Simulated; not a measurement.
# Ga6Hf4, r2SCAN: a self-consistent calculation at fixed positions

Program: an electronic-structure code (development build), plane waves with its own PAW datasets. The cell is disordered. It was generated, and needn't be a real material.

## Input

Lengths are in Å, energies in eV and positions fractional. Keys for the starting density, mixing and convergence are left out.

```yaml
crystal:
  lattice:
    - [5.697272, 0.865296, -0.505679]
    - [-0.840309, 5.635906, -1.940104]
    - [-0.569793, 0.128129, 6.053945]
  atoms:
    - { symbol: Ga, position: [0.232052, 0.865822, 0.459128] }
    - { symbol: Ga, position: [0.750426, 0.083756, 0.034702] }
    - { symbol: Hf, position: [0.083707, 0.407203, 0.324406] }
    - { symbol: Hf, position: [0.080108, 0.588792, 0.874828] }
    - { symbol: Hf, position: [0.782973, 0.927, 0.567532] }
    - { symbol: Hf, position: [0.590311, 0.545068, 0.116925] }
    - { symbol: Ga, position: [0.453852, 0.104878, 0.279629] }
    - { symbol: Ga, position: [0.161692, 0.056265, 0.926762] }
    - { symbol: Ga, position: [0.678109, 0.447996, 0.542801] }
    - { symbol: Ga, position: [0.417645, 0.2356, 0.692246] }
kpoints:
  mp_grid: { grid: [3, 3, 3], shift: [0.5, 0.0, 0.0] }
magnetization:
  spin_polarized: false
scf:
  occupations: { method: fermi_dirac }
  lower_state_search: "off"
hamiltonian:
  pseudopotentials: { kind: paw }
  xc: r2scan
basis:
  ecutwfc: 500
```

## Result

- Free energy: -85673.1710 eV per cell, -8567.3171 eV per atom (its zero depends on the PAW datasets)
- Energy extrapolated to zero smearing: -85673.0605 eV per cell
- Valence electrons: 182
- k-points at the start of the run: 14
- Spin: not polarised

Electrons near each atom are the smooth valence density's integral over a sphere (radii in Å: Ga 1.40, Hf 1.40). The spheres may overlap, only waves up to 11 Å⁻¹ are summed, and the values aren't ionic charges.

| Atom | Electrons |
|---|---|
| Ga 1 | 12.16 |
| Ga 2 | 12.18 |
| Hf 3 | 23.92 |
| Hf 4 | 23.79 |
| Hf 5 | 23.91 |
| Hf 6 | 23.87 |
| Ga 7 | 12.53 |
| Ga 8 | 12.27 |
| Ga 9 | 12.30 |
| Ga 10 | 12.45 |

Long-wave Fourier components of the smooth valence density, as its integral over the cell times exp(-iG·r), in electrons:

| h k l | d, Å | Re | Im |
|---|---|---|---|
| 0 1 0 | 5.763 | -12.3 | -7.46 |
| 0 0 1 | 5.735 | -4.97 | -7.96 |
| 1 0 0 | 5.693 | 6.50 | 3.81 |
| 0 1 -1 | 4.815 | -6.91 | -14.5 |
| 1 0 -1 | 4.447 | 1.47 | -19.9 |
| 1 -1 0 | 4.094 | -1.73 | -6.06 |
| 1 1 0 | 4.008 | -14.4 | 18.6 |
| 1 1 -1 | 3.935 | 41.3 | -10.9 |
| 1 0 1 | 3.728 | 1.34 | 5.41 |
| 0 1 1 | 3.583 | -26.2 | 14.2 |
| 1 -1 1 | 3.463 | 12.1 | 0.93 |
| 1 -1 -1 | 3.215 | -11.2 | -4.31 |
| 0 2 -1 | 2.935 | 3.15 | -49.2 |
| 0 1 -2 | 2.924 | 19.1 | 28.4 |

This state isn't known to be the ground state.
